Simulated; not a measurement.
# Ce2Ni4, a composed functional: a self-consistent calculation at fixed positions

Program: an electronic-structure code (development build), plane waves with its own PAW datasets. The cell is a known structure type with other elements put in, at an estimated volume. It was generated, and needn't be a real material.

## Input

Lengths are in Å, energies in eV and positions fractional. Keys for the starting density, mixing and convergence are left out.

```yaml
crystal:
  lattice:
    - [0.0, 3.617591, 3.617591]
    - [3.617591, 0.0, 3.617591]
    - [3.617591, 3.617591, 0.0]
  atoms:
    - { symbol: Ce, position: [0.0, 0.0, 0.0] }
    - { symbol: Ce, position: [0.25, 0.25, 0.25] }
    - { symbol: Ni, position: [0.625, 0.625, 0.625] }
    - { symbol: Ni, position: [0.125, 0.625, 0.625] }
    - { symbol: Ni, position: [0.625, 0.625, 0.125] }
    - { symbol: Ni, position: [0.625, 0.125, 0.625] }
kpoints:
  mp_grid: { grid: [4, 4, 4], shift: [0.0, 0.0, 0.0] }
magnetization:
  spin_polarized: false
scf:
  occupations: { method: cold, width: 0.0889 }
  lower_state_search: "off"
hamiltonian:
  pseudopotentials: { kind: paw }
  xc: { exchange: b88, correlation: lda }
basis:
  ecutwfc: 420
```

## Result

- Free energy: -36848.5490 eV per cell, -6141.4248 eV per atom (its zero depends on the PAW datasets)
- Energy extrapolated to zero smearing: -36848.5386 eV per cell
- Valence electrons: 96
- k-points at the start of the run: 8
- Spin: not polarised

Electrons near each atom are the smooth valence density's integral over a sphere (radii in Å: Ce 1.40, Ni 1.38). The spheres may overlap, only waves up to 11 Å⁻¹ are summed, and the values aren't ionic charges.

| Atom | Electrons |
|---|---|
| Ce 1 | 9.65 |
| Ce 2 | 9.65 |
| Ni 3 | 17.82 |
| Ni 4 | 17.82 |
| Ni 5 | 17.82 |
| Ni 6 | 17.82 |

Long-wave Fourier components of the smooth valence density, as its integral over the cell times exp(-iG·r), in electrons:

| h k l | d, Å | Re | Im |
|---|---|---|---|
| 1 1 1 | 4.177 | -14.8 | -14.8 |
| 0 1 0 | 4.177 | -14.8 | 14.8 |
| 1 0 0 | 4.177 | -14.8 | 14.8 |
| 0 0 1 | 4.177 | -14.8 | 14.8 |
| 1 1 2 | 2.558 | 6.64 | 0.00 |
| 1 2 1 | 2.558 | 6.64 | 0.00 |
| 1 -1 0 | 2.558 | 6.64 | 0.00 |
| 2 1 1 | 2.558 | 6.64 | 0.00 |
| 0 1 -1 | 2.558 | 6.64 | 0.00 |
| 1 0 -1 | 2.558 | 6.64 | 0.00 |
| 0 2 1 | 2.182 | 18.0 | 18.0 |
| 1 2 2 | 2.182 | 18.0 | -18.0 |
| 2 0 1 | 2.182 | 18.0 | 18.0 |
| 2 1 2 | 2.182 | 18.0 | -18.0 |

This state isn't known to be the ground state.
